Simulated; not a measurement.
# Si2Ru2Tb, a composed functional: a self-consistent calculation at fixed positions

Program: an electronic-structure code (development build), plane waves with its own PAW datasets. The cell is a known structure type with other elements put in, then strained and with its atoms displaced. It was generated, and needn't be a real material.

## Input

Lengths are in Å, energies in eV and positions fractional. Keys for the starting density, mixing and convergence are left out.

```yaml
crystal:
  lattice:
    - [0.006728, 4.036898, 0.001216]
    - [4.006218, 0.006728, -0.028244]
    - [2.041219, 2.020317, -4.962479]
  atoms:
    - { symbol: Si, position: [0.338967, 0.374916, 0.264837] }
    - { symbol: Si, position: [0.643687, 0.628425, 0.756822] }
    - { symbol: Ru, position: [0.76961, 0.235552, 0.505568] }
    - { symbol: Ru, position: [0.283376, 0.734932, 0.480519] }
    - { symbol: Tb, position: [0.971843, 0.030767, 0.00377] }
kpoints:
  mp_grid: { grid: [5, 5, 4], shift: [0.5, 0.5, 0.0] }
magnetization:
  spin_polarized: false
scf:
  occupations: { method: fermi_dirac, width: 0.0238 }
  lower_state_search: "off"
hamiltonian:
  pseudopotentials: { kind: paw }
  xc:
    exchange: { pbe: { weight: 1.0, kappa: 0.85, mu: 0.1089 } }
    correlation: pbe
basis:
  ecutwfc: 420
```

## Result

- Free energy: -22632.4133 eV per cell, -4526.4827 eV per atom (its zero depends on the PAW datasets)
- Energy extrapolated to zero smearing: -22632.3548 eV per cell
- Valence electrons: 59
- k-points at the start of the run: 51
- Spin: not polarised

Electrons near each atom are the smooth valence density's integral over a sphere (radii in Å: Si 1.40, Ru 1.40, Tb 1.40). The spheres may overlap, only waves up to 11 Å⁻¹ are summed, and the values aren't ionic charges.

| Atom | Electrons |
|---|---|
| Si 1 | 4.38 |
| Si 2 | 3.96 |
| Ru 3 | 15.62 |
| Ru 4 | 15.58 |
| Tb 5 | 16.91 |

Long-wave Fourier components of the smooth valence density, as its integral over the cell times exp(-iG·r), in electrons:

| h k l | d, Å | Re | Im |
|---|---|---|---|
| 0 0 1 | 4.949 | -11.0 | -1.52 |
| 1 0 0 | 3.739 | 10.3 | 2.44 |
| 1 0 1 | 3.737 | 9.64 | 2.22 |
| 0 1 1 | 3.732 | 12.6 | -2.46 |
| 0 1 0 | 3.695 | 10.7 | -2.58 |
| 1 1 1 | 2.848 | -5.42 | 0.06 |
| 1 -1 0 | 2.839 | -5.55 | 8.92 |
| 0 1 2 | 2.564 | 8.22 | -3.05 |
| 1 0 -1 | 2.555 | 12.9 | 1.74 |
| 1 0 2 | 2.554 | 12.7 | 1.11 |
| 0 1 -1 | 2.529 | 9.50 | -1.73 |
| 1 1 2 | 2.479 | 25.5 | -0.42 |
| 0 0 2 | 2.474 | 24.0 | 1.06 |
| 1 -1 -1 | 2.474 | 23.6 | -0.96 |

This state isn't known to be the ground state.
